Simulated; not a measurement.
# Eu2Cl4, PBE: a self-consistent calculation at fixed positions

Program: an electronic-structure code (development build), plane waves with its own PAW datasets. The cell is a known structure type with other elements put in, at an estimated volume. It was generated, and needn't be a real material.

## Input

Lengths are in Å, energies in eV and positions fractional. Keys for the starting density, mixing and convergence are left out.

```yaml
crystal:
  lattice:
    - [3.43065905, 3.43065905, 0.0]
    - [-3.43065905, 3.43065905, 0.0]
    - [0.0, 0.0, 6.86131809]
  atoms:
    - { symbol: Eu, position: [0.0, 0.0, 0.0], spin: 7.0 }
    - { symbol: Eu, position: [0.5, 0.5, 0.5], spin: 7.0 }
    - { symbol: Cl, position: [0.5, 0.0, 0.25] }
    - { symbol: Cl, position: [0.0, 0.5, 0.75] }
    - { symbol: Cl, position: [0.5, 0.0, 0.75] }
    - { symbol: Cl, position: [0.0, 0.5, 0.25] }
kpoints:
  mp_grid: { grid: [4, 4, 3], shift: [0.5, 0.5, 0.0] }
magnetization:
  spin_polarized: true
scf:
  occupations: { method: fermi_dirac, width: 0.0309 }
hamiltonian:
  pseudopotentials: { kind: paw }
  xc: pbe
basis:
  ecutwfc: 420
```

## Result

- Free energy: -21865.2146 eV per cell, -3644.2024 eV per atom (its zero depends on the PAW datasets)
- Energy extrapolated to zero smearing: -21865.2146 eV per cell
- Valence electrons: 62
- k-points at the start of the run: 6
- Spin: collinear
- Total spin moment of the cell: about 14.0 μB

Electrons near each atom are the smooth valence density's integral over a sphere (radii in Å: Eu 1.40, Cl 1.28). The spheres may overlap, only waves up to 11 Å⁻¹ are summed, and the values aren't ionic charges. The spin moments are the program's own, from other spheres that don't overlap.

| Atom | Electrons | Spin moment, μB |
|---|---|---|
| Eu 1 | 14.80 | 6.86 |
| Eu 2 | 14.80 | 6.86 |
| Cl 3 | 6.27 | -0.01 |
| Cl 4 | 6.27 | -0.01 |
| Cl 5 | 6.27 | -0.01 |
| Cl 6 | 6.27 | -0.01 |

Long-wave Fourier components of the smooth valence density, as the integral over the cell of the density times exp(-iG·r), in electrons:

| h k l | d, Å | Re | Im |
|---|---|---|---|
| 0 1 1 | 3.961 | 23.8 | 0.00 |
| 0 1 -1 | 3.961 | 23.8 | 0.00 |
| 1 0 1 | 3.961 | 23.8 | 0.00 |
| 1 0 -1 | 3.961 | 23.8 | 0.00 |
| 1 1 0 | 3.431 | 4.92 | 0.00 |
| 1 -1 0 | 3.431 | 4.92 | 0.00 |
| 0 0 2 | 3.431 | 4.92 | 0.00 |
| 0 2 0 | 2.426 | 25.6 | 0.00 |
| 2 0 0 | 2.426 | 25.6 | 0.00 |
| 1 1 2 | 2.426 | 25.6 | 0.00 |
| 1 1 -2 | 2.426 | 25.6 | 0.00 |
| 1 -1 2 | 2.426 | 25.6 | 0.00 |
| 1 -1 -2 | 2.426 | 25.6 | 0.00 |
| 1 2 1 | 2.069 | 12.8 | 0.00 |

This state isn't known to be the ground state.
